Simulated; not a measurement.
# Ag2Cd4S8Ga2, r2SCAN: a self-consistent calculation at fixed positions

Program: an electronic-structure code (development build), plane waves with its own PAW datasets. The cell is a crystal's, with a point defect. It was generated, and needn't be a real material. It carries a charge of +2 e.

## Input

Lengths are in Å, energies in eV and positions fractional. Keys for the starting density, mixing and convergence are left out.

```yaml
crystal:
  lattice:
    - [8.42104, -0.220212, -0.046814]
    - [-0.187743, 6.920722, 0.015607]
    - [-0.037968, 0.014847, 6.734567]
  atoms:
    - { symbol: Ag, position: [0.984652, 0.342768, 0.466593] }
    - { symbol: Ag, position: [0.494765, 0.649351, 0.983496] }
    - { symbol: Cd, position: [0.266101, 0.799291, 0.550477] }
    - { symbol: Cd, position: [0.249741, 0.145144, 0.021011] }
    - { symbol: Cd, position: [0.754909, 0.827666, 0.505085] }
    - { symbol: Cd, position: [0.750076, 0.166627, 0.98551] }
    - { symbol: S, position: [0.501566, 0.350001, 0.507354] }
    - { symbol: Ga, position: [0.016428, 0.671596, 0.968225] }
    - { symbol: S, position: [0.246034, 0.166104, 0.392001] }
    - { symbol: Ga, position: [0.234135, 0.826078, 0.904414] }
    - { symbol: S, position: [0.742623, 0.16707, 0.400157] }
    - { symbol: S, position: [0.774582, 0.847142, 0.897848] }
    - { symbol: S, position: [0.97922, 0.657713, 0.34977] }
    - { symbol: S, position: [0.506154, 0.291384, 0.890283] }
    - { symbol: S, position: [0.513931, 0.653812, 0.411779] }
    - { symbol: S, position: [0.020841, 0.364338, 0.890004] }
kpoints:
  mp_grid: { grid: [2, 3, 3], shift: [0.0, 0.0, 0.0] }
magnetization:
  spin_polarized: false
scf:
  occupations: { method: fermi_dirac }
  lower_state_search: "off"
hamiltonian:
  pseudopotentials: { kind: paw }
  xc: r2scan
total_charge: 2
basis:
  ecutwfc: 500
```

## Result

- Free energy: -63121.1828 eV per cell, -3945.0739 eV per atom (its zero depends on the PAW datasets)
- Energy extrapolated to zero smearing: -63121.0687 eV per cell
- Valence electrons: 190
- k-points at the start of the run: 10
- Spin: not polarised

Electrons near each atom are the smooth valence density's integral over a sphere (radii in Å: Ag 1.40, Cd 1.40, S 1.32, Ga 1.40). The spheres may overlap, only waves up to 11 Å⁻¹ are summed, and the values aren't ionic charges.

| Atom | Electrons |
|---|---|
| Ag 1 | 18.06 |
| Ag 2 | 17.86 |
| Cd 3 | 18.63 |
| Cd 4 | 18.77 |
| Cd 5 | 18.76 |
| Cd 6 | 18.79 |
| S 7 | 4.93 |
| Ga 8 | 12.25 |
| S 9 | 5.09 |
| Ga 10 | 12.34 |
| S 11 | 5.21 |
| S 12 | 5.31 |
| S 13 | 5.26 |
| S 14 | 5.25 |
| S 15 | 5.31 |
| S 16 | 5.28 |

Long-wave Fourier components of the smooth valence density, as the integral over the cell of the density times exp(-iG·r), in electrons:

| h k l | d, Å | Re | Im |
|---|---|---|---|
| 1 0 0 | 8.412 | 7.50 | -6.06 |
| 0 1 0 | 6.913 | 9.17 | 14.7 |
| 0 0 1 | 6.734 | 14.0 | 9.54 |
| 1 -1 0 | 5.486 | -13.6 | 10.1 |
| 1 0 -1 | 5.285 | -19.1 | -6.95 |
| 1 0 1 | 5.229 | -7.09 | -14.7 |
| 1 1 0 | 5.207 | 7.07 | -13.7 |
| 0 1 1 | 4.834 | -8.85 | -9.59 |
| 0 1 -1 | 4.814 | 19.9 | -16.3 |
| 1 -1 -1 | 4.275 | 0.03 | -5.12 |
| 1 -1 1 | 4.232 | 5.65 | -23.7 |
| 2 0 0 | 4.206 | -26.0 | 3.41 |
| 1 1 -1 | 4.127 | 18.9 | -7.63 |
| 1 1 1 | 4.112 | 12.1 | 17.6 |

This state isn't known to be the ground state.
